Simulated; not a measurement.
# MgO, HSE06: a self-consistent calculation at fixed positions

Program: an electronic-structure code (development build), plane waves with its own PAW datasets. The cell matches entry 9006482 of the Crystallography Open Database, at 0.988 times its volume per atom.

## Input

Lengths are in Å, energies in eV and positions fractional. Keys for the starting density, mixing and convergence are left out.

```yaml
crystal:
  lattice:
    - [0.0, 2.21195136, 2.21195136]
    - [2.21195136, 0.0, 2.21195136]
    - [2.21195136, 2.21195136, 0.0]
  atoms:
    - { symbol: Mg, position: [0.0, 0.0, 0.0] }
    - { symbol: O, position: [0.5, 0.5, 0.5] }
kpoints:
  mp_grid: { grid: [3, 3, 3], shift: [0, 0, 0] }
magnetization:
  spin_polarized: false
scf:
  occupations: { method: fermi_dirac, width: 0.0666 }
hamiltonian:
  pseudopotentials: { kind: paw }
  xc: hse06
basis:
  ecutwfc: 420
```

## Result

The hybrid ran on the mesh above. Its free energy and density were then corrected to a 7×7×7 mesh, by adding the change that a PBE run showed between the two meshes.

- Free energy: -2494.1522 eV per cell, -1247.0761 eV per atom (its zero depends on the PAW datasets)
- Valence electrons: 16
- k-points at the start of the run: 4
- Spin: not polarised

Electrons near each atom are the smooth valence density's integral over a sphere (radii in Å: Mg 1.40, O 0.95). The spheres may overlap, only waves up to 11 Å⁻¹ are summed, and the values aren't ionic charges.

| Atom | Electrons |
|---|---|
| Mg 1 | 9.29 |
| O 2 | 5.73 |

Long-wave Fourier components of the smooth valence density, as its integral over the cell times exp(-iG·r), in electrons:

| h k l | d, Å | Re | Im |
|---|---|---|---|
| 0 0 1 | 2.554 | 2.54 | 0.00 |
| 0 1 0 | 2.554 | 2.54 | 0.00 |
| 1 0 0 | 2.554 | 2.54 | 0.00 |
| 1 1 1 | 2.554 | 2.54 | 0.00 |
| 0 1 1 | 2.212 | 9.60 | 0.00 |
| 1 0 1 | 2.212 | 9.60 | 0.00 |
| 1 1 0 | 2.212 | 9.60 | 0.00 |
| 0 1 -1 | 1.564 | 6.70 | 0.00 |
| 1 0 -1 | 1.564 | 6.70 | 0.00 |
| 1 1 2 | 1.564 | 6.70 | 0.00 |
| 1 2 1 | 1.564 | 6.70 | 0.00 |
| 1 -1 0 | 1.564 | 6.70 | 0.00 |
| 2 1 1 | 1.564 | 6.70 | 0.00 |
| 0 1 2 | 1.334 | 2.73 | 0.00 |

This state isn't known to be the ground state.
